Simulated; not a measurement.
# SbNaF5, a composed functional: a self-consistent calculation at fixed positions

Program: an electronic-structure code (development build), plane waves with its own PAW datasets. The cell is a crystal's, with a point defect. It was generated, and needn't be a real material.

## Input

Lengths are in Å, energies in eV and positions fractional. Keys for the starting density, mixing and convergence are left out.

```yaml
crystal:
  lattice:
    - [-0.000197, 4.142004, 4.141982]
    - [4.142147, -0.000201, 4.141986]
    - [4.141984, 4.141845, -3.9e-05]
  atoms:
    - { symbol: Sb, position: [0.001286, 0.016071, 0.998784] }
    - { symbol: Na, position: [0.490186, 0.502253, 0.518231] }
    - { symbol: F, position: [0.775021, 0.224489, 0.236107] }
    - { symbol: F, position: [0.210516, 0.784116, 0.218379] }
    - { symbol: F, position: [0.220231, 0.774322, 0.780841] }
    - { symbol: F, position: [0.228332, 0.237112, 0.765997] }
    - { symbol: F, position: [0.771728, 0.765654, 0.233281] }
kpoints:
  mp_grid: { grid: [4, 4, 4], shift: [0.0, 0.0, 0.0] }
magnetization:
  spin_polarized: false
scf:
  occupations: { method: fermi_dirac }
  lower_state_search: "off"
hamiltonian:
  pseudopotentials: { kind: paw }
  xc: { exchange: rpw86, correlation: none }
basis:
  ecutwfc: 420
```

## Result

- Free energy: -11979.5929 eV per cell, -1711.3704 eV per atom (its zero depends on the PAW datasets)
- Energy extrapolated to zero smearing: -11979.5398 eV per cell
- Valence electrons: 59
- k-points at the start of the run: 36
- Spin: not polarised

Electrons near each atom are the smooth valence density's integral over a sphere (radii in Å: Sb 1.40, Na 1.40, F 0.96). The spheres may overlap, only waves up to 11 Å⁻¹ are summed, and the values aren't ionic charges.

| Atom | Electrons |
|---|---|
| Sb 1 | 14.33 |
| Na 2 | 8.36 |
| F 3 | 6.76 |
| F 4 | 6.81 |
| F 5 | 6.73 |
| F 6 | 6.76 |
| F 7 | 6.70 |

Long-wave Fourier components of the smooth valence density, as its integral over the cell times exp(-iG·r), in electrons:

| h k l | d, Å | Re | Im |
|---|---|---|---|
| 0 1 0 | 4.783 | 8.14 | 5.30 |
| 1 0 0 | 4.783 | 9.23 | -6.71 |
| 0 0 1 | 4.783 | 8.11 | -5.45 |
| 1 1 1 | 4.783 | 8.31 | -6.87 |
| 0 1 1 | 4.142 | 24.6 | -1.51 |
| 1 0 1 | 4.142 | 37.2 | -3.36 |
| 1 1 0 | 4.142 | 24.3 | -0.24 |
| 1 -1 0 | 2.929 | 10.7 | -1.03 |
| 1 0 -1 | 2.929 | -0.37 | 0.62 |
| 1 2 1 | 2.929 | -0.64 | -1.68 |
| 0 1 -1 | 2.929 | 10.2 | 2.53 |
| 2 1 1 | 2.929 | 10.6 | -3.50 |
| 1 1 2 | 2.929 | 10.4 | -3.28 |
| 1 -1 -1 | 2.498 | -0.20 | -5.47 |

This state isn't known to be the ground state.
